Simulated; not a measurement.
# NaPtZr2F11, a composed functional: a self-consistent calculation at fixed positions

Program: an electronic-structure code (development build), plane waves with its own PAW datasets. The cell is a known structure type with other elements put in, at an estimated volume. It was generated, and needn't be a real material.

## Input

Lengths are in Å, energies in eV and positions fractional. Keys for the starting density, mixing and convergence are left out.

```yaml
crystal:
  lattice:
    - [4.586511, 3.400423, 0.0]
    - [4.586511, -3.400423, 0.0]
    - [3.469335, 0.0, -7.032025]
  atoms:
    - { symbol: Na, position: [0.0, 0.0, 0.0] }
    - { symbol: Pt, position: [0.0, 0.0, 0.5] }
    - { symbol: Zr, position: [0.5049, 0.5049, 0.76426] }
    - { symbol: Zr, position: [0.4951, 0.4951, 0.23574] }
    - { symbol: F, position: [0.5, 0.5, 0.5] }
    - { symbol: F, position: [0.3292, 0.6708, 0.0] }
    - { symbol: F, position: [0.6708, 0.3292, 0.0] }
    - { symbol: F, position: [0.2479, 0.2479, 0.3506] }
    - { symbol: F, position: [0.7521, 0.7521, 0.6494] }
    - { symbol: F, position: [0.2668, 0.2668, 0.8905] }
    - { symbol: F, position: [0.7332, 0.7332, 0.1095] }
    - { symbol: F, position: [0.222, 0.8088, 0.6876] }
    - { symbol: F, position: [0.1912, 0.778, 0.3124] }
    - { symbol: F, position: [0.778, 0.1912, 0.3124] }
    - { symbol: F, position: [0.8088, 0.222, 0.6876] }
kpoints:
  mp_grid: { grid: [4, 4, 3], shift: [0.0, 0.0, 0.0] }
magnetization:
  spin_polarized: false
scf:
  occupations: { method: tetrahedron }
  lower_state_search: "off"
hamiltonian:
  pseudopotentials: { kind: paw }
  xc:
    exchange: { pbe: { weight: 1.0, kappa: 0.692, mu: 0.2462 } }
    correlation: pbe
basis:
  ecutwfc: 420
```

## Result

- Free energy: -31366.8758 eV per cell, -2091.1251 eV per atom (its zero depends on the PAW datasets)
- Valence electrons: 128
- k-points at the start of the run: 17
- Spin: not polarised

Electrons near each atom are the smooth valence density's integral over a sphere (radii in Å: Na 1.40, Pt 1.40, Zr 1.40, F 0.96). The spheres may overlap, only waves up to 11 Å⁻¹ are summed, and the values aren't ionic charges.

| Atom | Electrons |
|---|---|
| Na 1 | 8.39 |
| Pt 2 | 17.03 |
| Zr 3 | 10.33 |
| Zr 4 | 10.33 |
| F 5 | 6.77 |
| F 6 | 6.76 |
| F 7 | 6.76 |
| F 8 | 6.75 |
| F 9 | 6.75 |
| F 10 | 6.73 |
| F 11 | 6.73 |
| F 12 | 6.74 |
| F 13 | 6.74 |
| F 14 | 6.74 |
| F 15 | 6.74 |

Long-wave Fourier components of the smooth valence density, as its integral over the cell times exp(-iG·r), in electrons:

| h k l | d, Å | Re | Im |
|---|---|---|---|
| 0 0 1 | 7.032 | -7.10 | 0.00 |
| 0 1 0 | 5.242 | -1.90 | 0.00 |
| 1 0 0 | 5.242 | -1.90 | 0.00 |
| 0 1 1 | 4.919 | -13.9 | 0.00 |
| 1 0 1 | 4.919 | -13.9 | 0.00 |
| 1 1 1 | 4.530 | -6.78 | 0.00 |
| 1 1 0 | 4.113 | 54.3 | 0.00 |
| 0 1 -1 | 3.729 | -8.10 | 0.00 |
| 1 0 -1 | 3.729 | -8.10 | 0.00 |
| 1 1 2 | 3.562 | 3.40 | 0.00 |
| 0 0 2 | 3.516 | 5.72 | 0.00 |
| 1 -1 0 | 3.400 | 34.7 | 0.00 |
| 0 1 2 | 3.396 | 37.6 | 0.00 |
| 1 0 2 | 3.396 | 37.6 | 0.00 |

This state isn't known to be the ground state.
